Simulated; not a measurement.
# TbP, B3LYP5: a self-consistent calculation at fixed positions

Program: an electronic-structure code (development build), plane waves with its own PAW datasets. The cell is a known structure type with other elements put in, then strained and with its atoms displaced. It was generated, and needn't be a real material.

## Input

Lengths are in Å, energies in eV and positions fractional. Keys for the starting density, mixing and convergence are left out.

```yaml
crystal:
  lattice:
    - [-0.01182, 2.81876, 2.946614]
    - [2.929854, -0.008359, 2.943153]
    - [2.907689, 2.793134, 0.013805]
  atoms:
    - { symbol: Tb, position: [0.003052, 0.00015, 0.001525], spin: 6.0 }
    - { symbol: P, position: [0.515678, 0.470449, 0.520567] }
kpoints:
  mp_grid: { grid: [3, 3, 3], shift: [0, 0, 0] }
magnetization:
  spin_polarized: true
scf:
  occupations: { method: gaussian, width: 0.0227 }
hamiltonian:
  pseudopotentials: { kind: paw }
  xc: b3lyp5
basis:
  ecutwfc: 420
```

## Result

The hybrid ran on the mesh above. Its free energy and density were then corrected to a 5×5×5 mesh, by adding the change that a BLYP run showed between the two meshes.

- Free energy: -10711.9928 eV per cell, -5355.9964 eV per atom (its zero depends on the PAW datasets)
- Valence electrons: 24
- k-points at the start of the run: 14
- Spin: collinear
- Total spin moment of the cell: about 6.0 μB

Electrons near each atom are the smooth valence density's integral over a sphere (radii in Å: Tb 1.40, P 1.39). The spheres may overlap, only waves up to 11 Å⁻¹ are summed, and the values aren't ionic charges. The spin moments are the program's own, from other spheres that don't overlap.

| Atom | Electrons | Spin moment, μB |
|---|---|---|
| Tb 1 | 16.63 | 6.01 |
| P 2 | 4.67 | -0.12 |

Long-wave Fourier components of the smooth valence density, as its integral over the cell times exp(-iG·r), in electrons:

| h k l | d, Å | Re | Im |
|---|---|---|---|
| 1 0 0 | 3.352 | 10.1 | 0.00 |
| 0 1 0 | 3.346 | 10.1 | -0.46 |
| 1 1 1 | 3.333 | 10.0 | -0.27 |
| 0 0 1 | 3.312 | 10.0 | 0.19 |
| 1 1 0 | 2.938 | 13.1 | -0.06 |
| 0 1 1 | 2.925 | 13.0 | -0.01 |
| 1 0 1 | 2.810 | 12.4 | -0.70 |
| 1 2 1 | 2.076 | 8.39 | -0.18 |
| 1 0 -1 | 2.069 | 8.35 | -0.06 |
| 1 -1 0 | 2.038 | 8.10 | -0.24 |
| 2 1 1 | 2.037 | 8.09 | -0.43 |
| 0 1 -1 | 2.025 | 8.02 | 0.17 |
| 1 1 2 | 2.014 | 7.95 | -0.36 |
| 2 1 0 | 1.767 | 6.37 | -0.24 |

This state isn't known to be the ground state. A hybrid can settle in a wrong state on a partly filled d or f shell, so these values are doubtful.
